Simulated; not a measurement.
# Nd4Ga4, r2SCAN: a self-consistent calculation at fixed positions

Program: an electronic-structure code (development build), plane waves with its own PAW datasets. The cell is a known structure type with other elements put in, at an estimated volume. It was generated, and needn't be a real material.

## Input

Lengths are in Å, energies in eV and positions fractional. Keys for the starting density, mixing and convergence are left out.

```yaml
crystal:
  lattice:
    - [-3.50789702, 3.50789702, 4.26219232]
    - [3.50789702, -3.50789702, 4.26219232]
    - [3.50789702, 3.50789702, -4.26219232]
  atoms:
    - { symbol: Nd, position: [0.19, 0.19, 0.0] }
    - { symbol: Nd, position: [0.81, 0.81, 0.0] }
    - { symbol: Nd, position: [0.75, 0.25, 0.5] }
    - { symbol: Nd, position: [0.25, 0.75, 0.5] }
    - { symbol: Ga, position: [0.3, 0.3, 0.6] }
    - { symbol: Ga, position: [0.3, 0.7, 0.0] }
    - { symbol: Ga, position: [0.7, 0.7, 0.4] }
    - { symbol: Ga, position: [0.7, 0.3, 0.0] }
kpoints:
  mp_grid: { grid: [4, 4, 4], shift: [0.5, 0.5, 0.5] }
magnetization:
  spin_polarized: false
scf:
  occupations: { method: fermi_dirac }
  lower_state_search: standard
hamiltonian:
  pseudopotentials: { kind: paw }
  xc: r2scan
basis:
  ecutwfc: 500
```

## Result

- Free energy: -44535.5137 eV per cell, -5566.9392 eV per atom (its zero depends on the PAW datasets)
- Energy extrapolated to zero smearing: -44534.7999 eV per cell
- Valence electrons: 108
- k-points at the start of the run: 32 (the crystal's symmetry wasn't imposed)
- Spin: not polarised

Electrons near each atom are the smooth valence density's integral over a sphere (radii in Å: Nd 1.40, Ga 1.40). The spheres may overlap, only waves up to 11 Å⁻¹ are summed, and the values aren't ionic charges.

| Atom | Electrons |
|---|---|
| Nd 1 | 11.52 |
| Nd 2 | 11.52 |
| Nd 3 | 11.49 |
| Nd 4 | 11.49 |
| Ga 5 | 11.98 |
| Ga 6 | 11.98 |
| Ga 7 | 11.98 |
| Ga 8 | 11.98 |

Long-wave Fourier components of the smooth valence density, as the integral over the cell of the density times exp(-iG·r), in electrons:

| h k l | d, Å | Re | Im |
|---|---|---|---|
| 0 1 0 | 5.417 | -6.31 | 0.00 |
| 0 1 -1 | 5.417 | -6.32 | 0.00 |
| 1 0 0 | 5.417 | -6.32 | 0.00 |
| 1 0 -1 | 5.417 | -6.31 | 0.00 |
| 1 -1 0 | 4.961 | 4.28 | 0.00 |
| 0 0 1 | 4.961 | 4.28 | 0.00 |
| 1 1 -1 | 4.262 | 11.0 | 0.00 |
| 1 -1 1 | 3.508 | -1.18 | 0.00 |
| 1 -1 -1 | 3.508 | -1.15 | 0.00 |
| 0 2 -1 | 3.233 | 7.44 | 0.00 |
| 1 1 0 | 3.233 | 7.46 | 0.00 |
| 1 1 -2 | 3.233 | 7.44 | 0.00 |
| 2 0 -1 | 3.233 | 7.46 | 0.00 |
| 0 1 1 | 2.944 | 13.7 | 0.00 |

This state isn't known to be the ground state. Spin polarisation was switched off, and a magnetic state may lie much lower.
